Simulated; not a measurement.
# InKRb2F6, r2SCANh: a self-consistent calculation at fixed positions

Program: an electronic-structure code (development build), plane waves with its own PAW datasets. The cell is strained, with displaced atoms. It was generated, and needn't be a real material.

## Input

Lengths are in Å, energies in eV and positions fractional. Keys for the starting density, mixing and convergence are left out.

```yaml
crystal:
  lattice:
    - [-0.012122, 4.549697, 4.509304]
    - [4.566203, 0.042821, 4.454361]
    - [4.60065, 4.529202, 0.008373]
  atoms:
    - { symbol: In, position: [0.001522, 0.99823, 0.984072] }
    - { symbol: K, position: [0.481381, 0.49775, 0.54017] }
    - { symbol: Rb, position: [0.251476, 0.252192, 0.241355] }
    - { symbol: Rb, position: [0.742983, 0.776513, 0.766238] }
    - { symbol: F, position: [0.241709, 0.215898, 0.750597] }
    - { symbol: F, position: [0.761651, 0.760987, 0.201253] }
    - { symbol: F, position: [0.770879, 0.198836, 0.249047] }
    - { symbol: F, position: [0.237208, 0.780696, 0.768503] }
    - { symbol: F, position: [0.239182, 0.779648, 0.214453] }
    - { symbol: F, position: [0.783896, 0.193796, 0.752435] }
kpoints:
  mp_grid: { grid: [2, 2, 2], shift: [0, 0, 0] }
magnetization:
  spin_polarized: false
scf:
  occupations: { method: gaussian, width: 0.268 }
hamiltonian:
  pseudopotentials: { kind: paw }
  xc: r2scanh
basis:
  ecutwfc: 500
```

## Result

The hybrid ran on the mesh above. Its free energy and density were then corrected to a 4×4×4 mesh, by adding the change that an r2SCAN run showed between the two meshes.

- Free energy: -18579.4134 eV per cell, -1857.9413 eV per atom (its zero depends on the PAW datasets)
- Valence electrons: 82
- k-points at the start of the run: 8
- Spin: not polarised

Electrons near each atom are the smooth valence density's integral over a sphere (radii in Å: In 1.40, K 1.40, Rb 1.40, F 0.96). The spheres may overlap, only waves up to 11 Å⁻¹ are summed, and the values aren't ionic charges.

| Atom | Electrons |
|---|---|
| In 1 | 11.69 |
| K 2 | 7.97 |
| Rb 3 | 7.43 |
| Rb 4 | 7.45 |
| F 5 | 6.76 |
| F 6 | 6.74 |
| F 7 | 6.72 |
| F 8 | 6.78 |
| F 9 | 6.73 |
| F 10 | 6.77 |

Long-wave Fourier components of the smooth valence density, as the integral over the cell of the density times exp(-iG·r), in electrons:

| h k l | d, Å | Re | Im |
|---|---|---|---|
| 1 0 0 | 5.262 | 6.88 | -1.09 |
| 1 1 1 | 5.243 | 4.71 | 2.08 |
| 0 0 1 | 5.229 | 8.71 | 3.13 |
| 0 1 0 | 5.177 | 12.9 | 0.61 |
| 0 1 1 | 4.589 | 17.1 | 6.06 |
| 1 0 1 | 4.518 | 17.2 | 0.42 |
| 1 1 0 | 4.477 | 17.1 | 1.62 |
| 1 1 2 | 3.228 | 10.1 | 0.93 |
| 1 0 -1 | 3.221 | 10.8 | 0.92 |
| 1 -1 0 | 3.211 | 12.5 | 3.03 |
| 2 1 1 | 3.203 | 11.0 | -3.29 |
| 1 2 1 | 3.188 | 11.6 | -2.83 |
| 0 1 -1 | 3.158 | 11.4 | 2.55 |
| 0 1 2 | 2.765 | -1.59 | 4.68 |

This state isn't known to be the ground state.
